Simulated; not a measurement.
# Au2InZn, PBE: a self-consistent calculation at fixed positions

Program: an electronic-structure code (development build), plane waves with its own PAW datasets. The cell is a known structure type with other elements put in, then strained and with its atoms displaced. It was generated, and needn't be a real material.

## Input

Lengths are in Å, energies in eV and positions fractional. Keys for the starting density, mixing and convergence are left out.

```yaml
crystal:
  lattice:
    - [0.001065, 3.161889, 3.170029]
    - [3.164357, -0.007727, 3.178821]
    - [3.154452, 3.160776, 0.002177]
  atoms:
    - { symbol: Au, position: [0.174624, 0.42759, 0.187646] }
    - { symbol: Au, position: [0.735909, 0.836087, 0.719321] }
    - { symbol: In, position: [0.968905, 0.071177, 0.997679] }
    - { symbol: Zn, position: [0.549174, 0.384368, 0.508017] }
kpoints:
  mp_grid: { grid: [5, 5, 5], shift: [0.5, 0.5, 0.5] }
magnetization:
  spin_polarized: false
scf:
  occupations: { method: fermi_dirac }
  lower_state_search: "off"
hamiltonian:
  pseudopotentials: { kind: paw }
  xc: pbe
basis:
  ecutwfc: 420
```

## Result

- Free energy: -35212.2763 eV per cell, -8803.0691 eV per atom (its zero depends on the PAW datasets)
- Energy extrapolated to zero smearing: -35212.2578 eV per cell
- Valence electrons: 63
- k-points at the start of the run: 63
- Spin: not polarised

Electrons near each atom are the smooth valence density's integral over a sphere (radii in Å: Au 1.40, In 1.40, Zn 1.40). The spheres may overlap, only waves up to 11 Å⁻¹ are summed, and the values aren't ionic charges.

| Atom | Electrons |
|---|---|
| Au 1 | 18.19 |
| Au 2 | 18.38 |
| In 3 | 11.93 |
| Zn 4 | 12.37 |

Long-wave Fourier components of the smooth valence density, as its integral over the cell times exp(-iG·r), in electrons:

| h k l | d, Å | Re | Im |
|---|---|---|---|
| 0 1 0 | 3.666 | -4.15 | -4.30 |
| 1 1 1 | 3.654 | -0.24 | -5.37 |
| 1 0 0 | 3.652 | 4.77 | 5.98 |
| 0 0 1 | 3.650 | 2.08 | 1.38 |
| 1 1 0 | 3.173 | -5.27 | 14.3 |
| 1 0 1 | 3.165 | -3.87 | -14.2 |
| 0 1 1 | 3.159 | -6.76 | 14.5 |
| 0 1 -1 | 2.243 | 16.6 | -11.6 |
| 1 2 1 | 2.243 | 14.9 | -11.5 |
| 1 -1 0 | 2.239 | 14.4 | 10.6 |
| 2 1 1 | 2.239 | 28.9 | 0.60 |
| 1 0 -1 | 2.235 | 28.7 | -0.97 |
| 1 1 2 | 2.233 | 28.5 | 1.57 |
| 1 2 0 | 1.916 | 1.81 | -13.2 |

This state isn't known to be the ground state.
